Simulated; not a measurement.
# Pt2Si2Nd, PBE: a self-consistent calculation at fixed positions

Program: an electronic-structure code (development build), plane waves with its own PAW datasets. The cell is strained, with displaced atoms. It was generated, and needn't be a real material.

## Input

Lengths are in Å, energies in eV and positions fractional. Keys for the starting density, mixing and convergence are left out.

```yaml
crystal:
  lattice:
    - [0.033387, 3.990293, 0.073773]
    - [4.175104, 0.033387, -0.036075]
    - [2.145922, 1.926611, -4.72119]
  atoms:
    - { symbol: Pt, position: [0.760157, 0.222302, 0.486125] }
    - { symbol: Pt, position: [0.215244, 0.780198, 0.496312] }
    - { symbol: Si, position: [0.415869, 0.374831, 0.252071] }
    - { symbol: Si, position: [0.659995, 0.598304, 0.749714] }
    - { symbol: Nd, position: [0.990351, 0.006717, 0.017099] }
kpoints:
  mp_grid: { grid: [5, 5, 4], shift: [0.0, 0.5, 0.0] }
magnetization:
  spin_polarized: false
scf:
  occupations: { method: fermi_dirac }
  lower_state_search: "off"
hamiltonian:
  pseudopotentials: { kind: paw }
  xc: pbe
basis:
  ecutwfc: 420
```

## Result

- Free energy: -33650.1304 eV per cell, -6730.0261 eV per atom (its zero depends on the PAW datasets)
- Energy extrapolated to zero smearing: -33649.8583 eV per cell
- Valence electrons: 58
- k-points at the start of the run: 51
- Spin: not polarised

Electrons near each atom are the smooth valence density's integral over a sphere (radii in Å: Pt 1.40, Si 1.40, Nd 1.40). The spheres may overlap, only waves up to 11 Å⁻¹ are summed, and the values aren't ionic charges.

| Atom | Electrons |
|---|---|
| Pt 1 | 17.61 |
| Pt 2 | 17.60 |
| Si 3 | 4.48 |
| Si 4 | 4.31 |
| Nd 5 | 11.70 |

Long-wave Fourier components of the smooth valence density, as its integral over the cell times exp(-iG·r), in electrons:

| h k l | d, Å | Re | Im |
|---|---|---|---|
| 0 0 1 | 4.737 | -19.0 | -2.69 |
| 0 1 1 | 3.845 | 0.48 | -1.75 |
| 0 1 0 | 3.795 | 10.4 | -0.66 |
| 1 0 0 | 3.725 | 9.42 | 1.43 |
| 1 0 1 | 3.628 | 3.09 | -0.15 |
| 1 1 1 | 2.908 | -12.7 | -3.57 |
| 1 -1 0 | 2.860 | -11.8 | -1.75 |
| 0 1 2 | 2.540 | 10.3 | -0.77 |
| 1 0 -1 | 2.521 | 2.61 | 0.58 |
| 0 1 -1 | 2.497 | 3.03 | 0.56 |
| 1 1 0 | 2.494 | 22.8 | 1.37 |
| 1 -1 -1 | 2.491 | 21.3 | 1.63 |
| 1 1 2 | 2.463 | 21.7 | 2.26 |
| 1 0 2 | 2.433 | 6.57 | -0.67 |

This state isn't known to be the ground state.
